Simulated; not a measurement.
# H7Ba4, PBE: a self-consistent calculation at fixed positions

Program: an electronic-structure code (development build), plane waves with its own PAW datasets. The cell is a crystal's, with a point defect. It was generated, and needn't be a real material.

## Input

Lengths are in Å, energies in eV and positions fractional. Keys for the starting density, mixing and convergence are left out.

```yaml
crystal:
  lattice:
    - [6.940173, 0.017402, -0.002247]
    - [0.010679, 4.238201, -0.006885]
    - [-0.002599, -0.01298, 8.085667]
  atoms:
    - { symbol: H, position: [0.026767, 0.31159, 0.186187] }
    - { symbol: H, position: [0.430387, 0.756669, 0.682017] }
    - { symbol: H, position: [0.947811, 0.74549, 0.817332] }
    - { symbol: Ba, position: [0.29096, 0.300753, 0.88894] }
    - { symbol: Ba, position: [0.246528, 0.806533, 0.365966] }
    - { symbol: Ba, position: [0.751514, 0.198576, 0.62222] }
    - { symbol: Ba, position: [0.756724, 0.760518, 0.104884] }
    - { symbol: H, position: [0.660392, 0.294488, 0.894075] }
    - { symbol: H, position: [0.884572, 0.757014, 0.410292] }
    - { symbol: H, position: [0.122411, 0.229662, 0.555835] }
    - { symbol: H, position: [0.334134, 0.772528, 0.091211] }
kpoints:
  mp_grid: { grid: [3, 4, 3], shift: [0.5, 0.5, 0.5] }
magnetization:
  spin_polarized: false
scf:
  occupations: { method: fermi_dirac }
  lower_state_search: "off"
hamiltonian:
  pseudopotentials: { kind: paw }
  xc: pbe
basis:
  ecutwfc: 420
```

## Result

- Free energy: -23913.4208 eV per cell, -2173.9473 eV per atom (its zero depends on the PAW datasets)
- Energy extrapolated to zero smearing: -23913.3611 eV per cell
- Valence electrons: 47
- k-points at the start of the run: 18
- Spin: not polarised

Electrons near each atom are the smooth valence density's integral over a sphere (radii in Å: H 0.66, Ba 1.40). The spheres may overlap, only waves up to 11 Å⁻¹ are summed, and the values aren't ionic charges.

| Atom | Electrons |
|---|---|
| H 1 | 0.60 |
| H 2 | 0.60 |
| H 3 | 0.60 |
| Ba 4 | 7.34 |
| Ba 5 | 7.38 |
| Ba 6 | 7.35 |
| Ba 7 | 7.35 |
| H 8 | 0.66 |
| H 9 | 0.63 |
| H 10 | 0.62 |
| H 11 | 0.66 |

Long-wave Fourier components of the smooth valence density, as its integral over the cell times exp(-iG·r), in electrons:

| h k l | d, Å | Re | Im |
|---|---|---|---|
| 0 0 1 | 8.086 | 1.62 | 0.61 |
| 1 0 0 | 6.940 | 0.13 | -0.10 |
| 1 0 -1 | 5.268 | -0.48 | 2.66 |
| 1 0 1 | 5.265 | -4.16 | -2.09 |
| 0 1 0 | 4.238 | 1.97 | 1.25 |
| 0 0 2 | 4.043 | 1.69 | -0.29 |
| 0 1 -1 | 3.759 | -15.3 | 1.59 |
| 0 1 1 | 3.749 | 8.23 | -0.83 |
| 1 1 0 | 3.625 | 0.35 | 1.84 |
| 1 -1 0 | 3.609 | 0.09 | 0.58 |
| 1 0 -2 | 3.494 | -14.3 | 1.25 |
| 1 0 2 | 3.492 | 13.8 | 0.34 |
| 2 0 0 | 3.470 | -15.4 | 3.29 |
| 1 1 -1 | 3.312 | -5.85 | 1.42 |

This state isn't known to be the ground state.
